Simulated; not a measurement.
# Te2Cl2O2, PBE: a self-consistent calculation at fixed positions

Program: an electronic-structure code (development build), plane waves with its own PAW datasets. The cell is a known structure type with other elements put in, then strained and with its atoms displaced. It was generated, and needn't be a real material.

## Input

Lengths are in Å, energies in eV and positions fractional. Keys for the starting density, mixing and convergence are left out.

```yaml
crystal:
  lattice:
    - [4.106175, 0.051064, 0.012124]
    - [0.051064, 4.104108, 0.02951]
    - [0.023273, 0.056648, 7.653798]
  atoms:
    - { symbol: Te, position: [0.989589, 0.496714, 0.177842] }
    - { symbol: Te, position: [0.513048, 0.012981, 0.817395] }
    - { symbol: Cl, position: [0.987327, 0.513985, 0.624412] }
    - { symbol: Cl, position: [0.490911, 0.994152, 0.382978] }
    - { symbol: O, position: [0.001872, 0.010756, 0.994608] }
    - { symbol: O, position: [0.521569, 0.47595, 0.994292] }
kpoints:
  mp_grid: { grid: [5, 5, 3], shift: [0.5, 0.0, 0.0] }
magnetization:
  spin_polarized: false
scf:
  occupations: { method: fermi_dirac }
  lower_state_search: "off"
hamiltonian:
  pseudopotentials: { kind: paw }
  xc: pbe
basis:
  ecutwfc: 420
```

## Result

- Free energy: -17249.9191 eV per cell, -2874.9865 eV per atom (its zero depends on the PAW datasets)
- Energy extrapolated to zero smearing: -17249.8590 eV per cell
- Valence electrons: 58
- k-points at the start of the run: 38
- Spin: not polarised

Electrons near each atom are the smooth valence density's integral over a sphere (radii in Å: Te 1.40, Cl 1.28, O 0.95). The spheres may overlap, only waves up to 11 Å⁻¹ are summed, and the values aren't ionic charges.

| Atom | Electrons |
|---|---|
| Te 1 | 13.57 |
| Te 2 | 13.58 |
| Cl 3 | 6.08 |
| Cl 4 | 6.07 |
| O 5 | 5.41 |
| O 6 | 5.42 |

Long-wave Fourier components of the smooth valence density, as its integral over the cell times exp(-iG·r), in electrons:

| h k l | d, Å | Re | Im |
|---|---|---|---|
| 0 0 1 | 7.653 | 14.4 | 0.79 |
| 1 0 0 | 4.105 | 0.05 | 2.42 |
| 0 1 0 | 4.103 | 0.01 | -1.67 |
| 0 0 2 | 3.826 | -3.58 | 0.25 |
| 0 1 1 | 3.638 | 0.04 | 11.2 |
| 1 0 1 | 3.626 | -0.13 | -11.9 |
| 1 0 -1 | 3.609 | 1.09 | 14.2 |
| 0 1 -1 | 3.594 | -0.86 | -14.9 |
| 1 1 0 | 2.939 | -16.0 | 0.13 |
| 1 -1 0 | 2.867 | -15.9 | -1.97 |
| 0 1 2 | 2.819 | 0.55 | 19.4 |
| 1 0 2 | 2.807 | 0.42 | -20.0 |
| 1 0 -2 | 2.791 | -0.14 | 19.1 |
| 0 1 -2 | 2.778 | -0.64 | -19.6 |

This state isn't known to be the ground state.
